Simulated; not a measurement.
# Mo2ZrO3, PBE with spin-orbit coupling: a self-consistent calculation at fixed positions

Program: an electronic-structure code (development build), plane waves with its own PAW datasets. The cell is a known structure type with other elements put in, at an estimated volume. It was generated, and needn't be a real material.

## Input

Lengths are in Å, energies in eV and positions fractional. Keys for the starting density, mixing and convergence are left out.

```yaml
crystal:
  lattice:
    - [2.726315, 4.722115, 0.0]
    - [-2.726315, 4.722115, 0.0]
    - [0.0, 0.0, 3.666512]
  atoms:
    - { symbol: Mo, position: [0.3333, 0.3334, 0.5] }
    - { symbol: Mo, position: [0.6666, 0.6667, 0.5] }
    - { symbol: Zr, position: [0.0, 0.0, 0.0] }
    - { symbol: O, position: [0.5, 0.5, 0.0] }
    - { symbol: O, position: [0.5, 0.0, 0.0] }
    - { symbol: O, position: [0.0, 0.5, 0.0] }
kpoints:
  mp_grid: { grid: [4, 4, 5], shift: [0.0, 0.0, 0.0] }
magnetization:
  noncollinear: true
  spin_orbit: true
scf:
  occupations: { method: fermi_dirac }
hamiltonian:
  pseudopotentials: { kind: paw_fr }
  xc: pbe
basis:
  ecutwfc: 420
```

## Result

- Free energy: -15797.2188 eV per cell, -2632.8698 eV per atom (its zero depends on the PAW datasets)
- Energy extrapolated to zero smearing: -15797.1166 eV per cell
- Valence electrons: 58
- k-points at the start of the run: 21
- Spin: spinor wavefunctions, with every site's spin moment under 0.01 μB

Electrons near each atom are the smooth valence density's integral over a sphere (radii in Å: Mo 1.40, Zr 1.40, O 0.95). The spheres may overlap, only waves up to 11 Å⁻¹ are summed, and the values aren't ionic charges.

| Atom | Electrons |
|---|---|
| Mo 1 | 12.12 |
| Mo 2 | 12.12 |
| Zr 3 | 9.54 |
| O 4 | 5.51 |
| O 5 | 5.51 |
| O 6 | 5.51 |

Long-wave Fourier components of the smooth valence density, as its integral over the cell times exp(-iG·r), in electrons:

| h k l | d, Å | Re | Im |
|---|---|---|---|
| 0 1 0 | 4.722 | -7.38 | 0.00 |
| 1 0 0 | 4.722 | -7.38 | 0.00 |
| 1 1 0 | 4.722 | -7.38 | 0.00 |
| 0 0 1 | 3.667 | 3.22 | 0.00 |
| 0 1 1 | 2.896 | 8.50 | 0.00 |
| 0 1 -1 | 2.896 | 8.50 | 0.00 |
| 1 0 1 | 2.896 | 8.50 | 0.00 |
| 1 0 -1 | 2.896 | 8.50 | 0.00 |
| 1 1 1 | 2.896 | 8.49 | 0.00 |
| 1 1 -1 | 2.896 | 8.49 | 0.00 |
| 1 -1 0 | 2.726 | 14.7 | 0.01 |
| 1 2 0 | 2.726 | 14.7 | 0.00 |
| 2 1 0 | 2.726 | 14.7 | 0.00 |
| 0 2 0 | 2.361 | 9.55 | 0.00 |

This state isn't known to be the ground state.
